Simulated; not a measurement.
# Zr2Cl6, a composed functional: a self-consistent calculation at fixed positions

Program: an electronic-structure code (development build), plane waves with its own PAW datasets. The cell is a known structure type with other elements put in, then strained and with its atoms displaced. It was generated, and needn't be a real material.

## Input

Lengths are in Å, energies in eV and positions fractional. Keys for the starting density, mixing and convergence are left out.

```yaml
crystal:
  lattice:
    - [3.218146, 5.867194, 0.066927]
    - [-3.470398, 6.012831, 0.059205]
    - [0.004382, 0.041327, 4.219376]
  atoms:
    - { symbol: Zr, position: [0.335173, 0.318241, 0.16771] }
    - { symbol: Zr, position: [0.708022, 0.616172, 0.822405] }
    - { symbol: Cl, position: [0.432269, 0.894573, 0.314255] }
    - { symbol: Cl, position: [0.113973, 0.27416, 0.797182] }
    - { symbol: Cl, position: [0.683859, 0.432094, 0.279361] }
    - { symbol: Cl, position: [0.6065, 0.138667, 0.700185] }
    - { symbol: Cl, position: [0.897204, 0.689661, 0.321194] }
    - { symbol: Cl, position: [0.311714, 0.611167, 0.781985] }
kpoints:
  mp_grid: { grid: [3, 3, 4], shift: [0.0, 0.0, 0.0] }
magnetization:
  spin_polarized: false
scf:
  occupations: { method: fermi_dirac }
  lower_state_search: "off"
hamiltonian:
  pseudopotentials: { kind: paw }
  xc: { exchange: { rpw86: 0.66, b88: 0.34 }, correlation: pbe }
basis:
  ecutwfc: 420
```

## Result

- Free energy: -14984.4742 eV per cell, -1873.0593 eV per atom (its zero depends on the PAW datasets)
- Energy extrapolated to zero smearing: -14984.3564 eV per cell
- Valence electrons: 66
- k-points at the start of the run: 19
- Spin: not polarised

Electrons near each atom are the smooth valence density's integral over a sphere (radii in Å: Zr 1.40, Cl 1.28). The spheres may overlap, only waves up to 11 Å⁻¹ are summed, and the values aren't ionic charges.

| Atom | Electrons |
|---|---|
| Zr 1 | 10.05 |
| Zr 2 | 10.05 |
| Cl 3 | 6.31 |
| Cl 4 | 6.42 |
| Cl 5 | 6.43 |
| Cl 6 | 6.31 |
| Cl 7 | 6.34 |
| Cl 8 | 6.32 |

Long-wave Fourier components of the smooth valence density, as the integral over the cell of the density times exp(-iG·r), in electrons:

| h k l | d, Å | Re | Im |
|---|---|---|---|
| 1 1 0 | 5.935 | -12.5 | -1.91 |
| 0 1 0 | 5.934 | -15.5 | -2.18 |
| 1 0 0 | 5.720 | -12.6 | 1.81 |
| 0 0 1 | 4.219 | 3.46 | 0.62 |
| 1 1 1 | 3.472 | 0.99 | 2.49 |
| 1 2 0 | 3.471 | 5.98 | 4.04 |
| 0 1 1 | 3.451 | -6.08 | -4.38 |
| 0 1 -1 | 3.426 | -4.41 | -2.00 |
| 1 0 1 | 3.415 | -3.12 | -1.65 |
| 1 1 -1 | 3.406 | -4.29 | -3.55 |
| 1 0 -1 | 3.375 | 2.03 | -5.25 |
| 2 1 0 | 3.342 | 4.56 | -0.65 |
| 1 -1 0 | 3.342 | 6.14 | -4.93 |
| 2 2 0 | 2.967 | -6.29 | 1.61 |

This state isn't known to be the ground state.
